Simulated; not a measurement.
# Gd2N2, PBE +U: a self-consistent calculation at fixed positions

Program: an electronic-structure code (development build), plane waves with its own PAW datasets. The cell is a known structure type with other elements put in, at an estimated volume. It was generated, and needn't be a real material.

## Input

Lengths are in Å, energies in eV and positions fractional. Keys for the starting density, mixing and convergence are left out.

```yaml
crystal:
  lattice:
    - [4.97168283, 2.48584141, 2.48584141]
    - [2.48584141, 4.97168283, 2.48584141]
    - [2.48584141, 2.48584141, 4.97168283]
  atoms:
    - { symbol: Gd, position: [0.0, 0.0, 0.0], spin: 7.0 }
    - { symbol: Gd, position: [0.5, 0.5, 0.5], spin: 7.0 }
    - { symbol: "N", position: [0.25, 0.25, 0.25] }
    - { symbol: "N", position: [0.75, 0.75, 0.75] }
kpoints:
  mp_grid: { grid: [6, 6, 6], shift: [0.0, 0.0, 0.0] }
magnetization:
  spin_polarized: true
scf:
  occupations: { method: fermi_dirac, width: 0.0141 }
hamiltonian:
  pseudopotentials: { kind: paw }
  xc: pbe
  hubbard:
    sites: [{ species: Gd, l: f, u_eff: 3.78 }]
    projectors: all-electron-ortho-atomic
basis:
  ecutwfc: 420
```

## Result

- Free energy: -19438.3557 eV per cell, -4859.5889 eV per atom (its zero depends on the PAW datasets)
- Energy extrapolated to zero smearing: -19438.3557 eV per cell
- Valence electrons: 46
- k-points at the start of the run: 32
- Spin: collinear
- Total spin moment of the cell: about 14.0 μB

Electrons near each atom are the smooth valence density's integral over a sphere (radii in Å: Gd 1.40, N 1.02). The spheres may overlap, only waves up to 11 Å⁻¹ are summed, and the values aren't ionic charges. The spin moments are the program's own, from other spheres that don't overlap.

| Atom | Electrons | Spin moment, μB |
|---|---|---|
| Gd 1 | 15.83 | 6.92 |
| Gd 2 | 15.83 | 6.92 |
| N 3 | 4.81 | -0.13 |
| N 4 | 4.81 | -0.13 |

Long-wave Fourier components of the smooth valence density, as its integral over the cell times exp(-iG·r), in electrons:

| h k l | d, Å | Re | Im |
|---|---|---|---|
| 0 1 1 | 2.870 | 13.3 | 0.00 |
| 1 0 1 | 2.870 | 13.3 | 0.00 |
| 1 1 0 | 2.870 | 13.3 | 0.00 |
| 2 2 2 | 2.870 | 13.3 | 0.00 |
| 1 2 1 | 2.486 | 23.2 | 0.00 |
| 2 1 1 | 2.486 | 23.2 | 0.00 |
| 1 1 2 | 2.486 | 23.2 | 0.00 |
| 0 1 -1 | 1.758 | 13.3 | 0.00 |
| 1 0 -1 | 1.758 | 13.3 | 0.00 |
| 1 -1 0 | 1.758 | 13.3 | 0.00 |
| 3 2 3 | 1.758 | 13.3 | 0.00 |
| 2 3 3 | 1.758 | 13.3 | 0.00 |
| 3 3 2 | 1.758 | 13.3 | 0.00 |
| 0 0 2 | 1.499 | 5.26 | 0.00 |

This state isn't known to be the ground state.
